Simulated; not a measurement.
# Sn4Pd4Gd4, a composed functional: a self-consistent calculation at fixed positions

Program: an electronic-structure code (development build), plane waves with its own PAW datasets. The cell matches entry 1522798 of the Crystallography Open Database, at 0.975 times its volume per atom.

## Input

Lengths are in Å, energies in eV and positions fractional. Keys for the starting density, mixing and convergence are left out.

```yaml
crystal:
  lattice:
    - [7.193715, 0.0, 0.0]
    - [0.0, 4.569705, 0.0]
    - [0.0, 0.0, 7.859139]
  atoms:
    - { symbol: Sn, position: [0.301, 0.25, 0.41] }
    - { symbol: Sn, position: [0.199, 0.75, 0.91] }
    - { symbol: Sn, position: [0.801, 0.25, 0.09] }
    - { symbol: Sn, position: [0.699, 0.75, 0.59] }
    - { symbol: Pd, position: [0.199, 0.25, 0.09] }
    - { symbol: Pd, position: [0.301, 0.75, 0.59] }
    - { symbol: Pd, position: [0.699, 0.25, 0.41] }
    - { symbol: Pd, position: [0.801, 0.75, 0.91] }
    - { symbol: Gd, position: [0.0, 0.25, 0.7] }
    - { symbol: Gd, position: [0.5, 0.75, 0.2] }
    - { symbol: Gd, position: [0.5, 0.25, 0.8] }
    - { symbol: Gd, position: [0.0, 0.75, 0.3] }
kpoints:
  mp_grid: { grid: [3, 4, 3], shift: [0.5, 0.0, 0.0] }
magnetization:
  spin_polarized: false
scf:
  occupations: { method: fermi_dirac }
  lower_state_search: "off"
hamiltonian:
  pseudopotentials: { kind: paw }
  xc: { exchange: { rpbe: 0.89, rpw86: 0.11 }, correlation: pbe }
basis:
  ecutwfc: 420
```

## Result

- Free energy: -89464.8332 eV per cell, -7455.4028 eV per atom (its zero depends on the PAW datasets)
- Energy extrapolated to zero smearing: -89463.1794 eV per cell
- Valence electrons: 200
- k-points at the start of the run: 12
- Spin: not polarised

Electrons near each atom are the smooth valence density's integral over a sphere (radii in Å: Sn 1.40, Pd 1.40, Gd 1.40). The spheres may overlap, only waves up to 11 Å⁻¹ are summed, and the values aren't ionic charges.

| Atom | Electrons |
|---|---|
| Sn 1 | 12.48 |
| Sn 2 | 12.48 |
| Sn 3 | 12.48 |
| Sn 4 | 12.48 |
| Pd 5 | 17.43 |
| Pd 6 | 17.43 |
| Pd 7 | 17.43 |
| Pd 8 | 17.43 |
| Gd 9 | 15.87 |
| Gd 10 | 15.87 |
| Gd 11 | 15.87 |
| Gd 12 | 15.87 |

Long-wave Fourier components of the smooth valence density, as its integral over the cell times exp(-iG·r), in electrons:

| h k l | d, Å | Re | Im |
|---|---|---|---|
| 1 0 1 | 5.306 | 10.6 | 0.00 |
| 1 0 -1 | 5.306 | 10.6 | 0.00 |
| 0 1 1 | 3.950 | -2.58 | 0.00 |
| 0 1 -1 | 3.950 | 2.58 | 0.00 |
| 0 0 2 | 3.930 | -0.77 | 0.00 |
| 2 0 0 | 3.597 | -24.4 | 0.00 |
| 1 1 1 | 3.463 | -12.1 | 0.00 |
| 1 1 -1 | 3.463 | -12.1 | 0.00 |
| 1 -1 1 | 3.463 | 12.1 | 0.00 |
| 1 -1 -1 | 3.463 | 12.1 | 0.00 |
| 1 0 2 | 3.449 | -12.9 | 0.00 |
| 1 0 -2 | 3.449 | 12.9 | 0.00 |
| 2 0 1 | 3.271 | -4.65 | 0.00 |
| 2 0 -1 | 3.271 | 4.65 | 0.00 |

This state isn't known to be the ground state.
